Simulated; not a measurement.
# Br5Ti2, a composed functional: a self-consistent calculation at fixed positions

Program: an electronic-structure code (development build), plane waves with its own PAW datasets. The cell is a crystal's, with a point defect. It was generated, and needn't be a real material.

## Input

Lengths are in Å, energies in eV and positions fractional. Keys for the starting density, mixing and convergence are left out.

```yaml
crystal:
  lattice:
    - [6.678944, 0.047004, -0.116255]
    - [3.375451, 5.697824, -0.063741]
    - [3.221354, 1.906443, 6.448916]
  atoms:
    - { symbol: Br, position: [0.082113, 0.913748, 0.756496] }
    - { symbol: Br, position: [0.922752, 0.067932, 0.246862] }
    - { symbol: Br, position: [0.262983, 0.411863, 0.244726] }
    - { symbol: Br, position: [0.729121, 0.583088, 0.767626] }
    - { symbol: Ti, position: [0.344221, 0.834601, 0.993587] }
    - { symbol: Ti, position: [0.663801, 0.184996, 0.009158] }
    - { symbol: Br, position: [0.570715, 0.768285, 0.239111] }
kpoints:
  mp_grid: { grid: [3, 4, 3], shift: [0.0, 0.5, 0.0] }
magnetization:
  spin_polarized: false
scf:
  occupations: { method: fermi_dirac, width: 0.0352 }
  lower_state_search: "off"
hamiltonian:
  pseudopotentials: { kind: paw }
  xc: { exchange: pbe, correlation: vwn5 }
basis:
  ecutwfc: 420
```

## Result

- Free energy: -19169.7382 eV per cell, -2738.5340 eV per atom (its zero depends on the PAW datasets)
- Energy extrapolated to zero smearing: -19169.7082 eV per cell
- Valence electrons: 59
- k-points at the start of the run: 18
- Spin: not polarised

Electrons near each atom are the smooth valence density's integral over a sphere (radii in Å: Br 1.40, Ti 1.40). The spheres may overlap, only waves up to 11 Å⁻¹ are summed, and the values aren't ionic charges.

| Atom | Electrons |
|---|---|
| Br 1 | 6.07 |
| Br 2 | 6.09 |
| Br 3 | 6.08 |
| Br 4 | 6.12 |
| Ti 5 | 10.58 |
| Ti 6 | 10.59 |
| Br 7 | 6.09 |

Long-wave Fourier components of the smooth valence density, as its integral over the cell times exp(-iG·r), in electrons:

| h k l | d, Å | Re | Im |
|---|---|---|---|
| 0 0 1 | 6.506 | 22.3 | -6.16 |
| 1 0 0 | 5.536 | -7.09 | 2.46 |
| 1 1 1 | 5.499 | 16.1 | 1.60 |
| 0 1 0 | 5.451 | 9.75 | 5.33 |
| 1 1 0 | 5.052 | 13.0 | -5.00 |
| 0 1 1 | 4.901 | 2.44 | -0.79 |
| 1 0 1 | 4.869 | -12.4 | 5.20 |
| 1 0 -1 | 3.771 | -7.32 | -2.82 |
| 0 1 -1 | 3.703 | 11.8 | 0.89 |
| 1 1 2 | 3.670 | 7.74 | 2.25 |
| 2 1 1 | 3.337 | -7.26 | -0.71 |
| 1 2 1 | 3.310 | 7.08 | -5.49 |
| 1 1 -1 | 3.287 | 3.68 | -3.09 |
| 1 -1 0 | 3.272 | -6.67 | 2.49 |

This state isn't known to be the ground state.
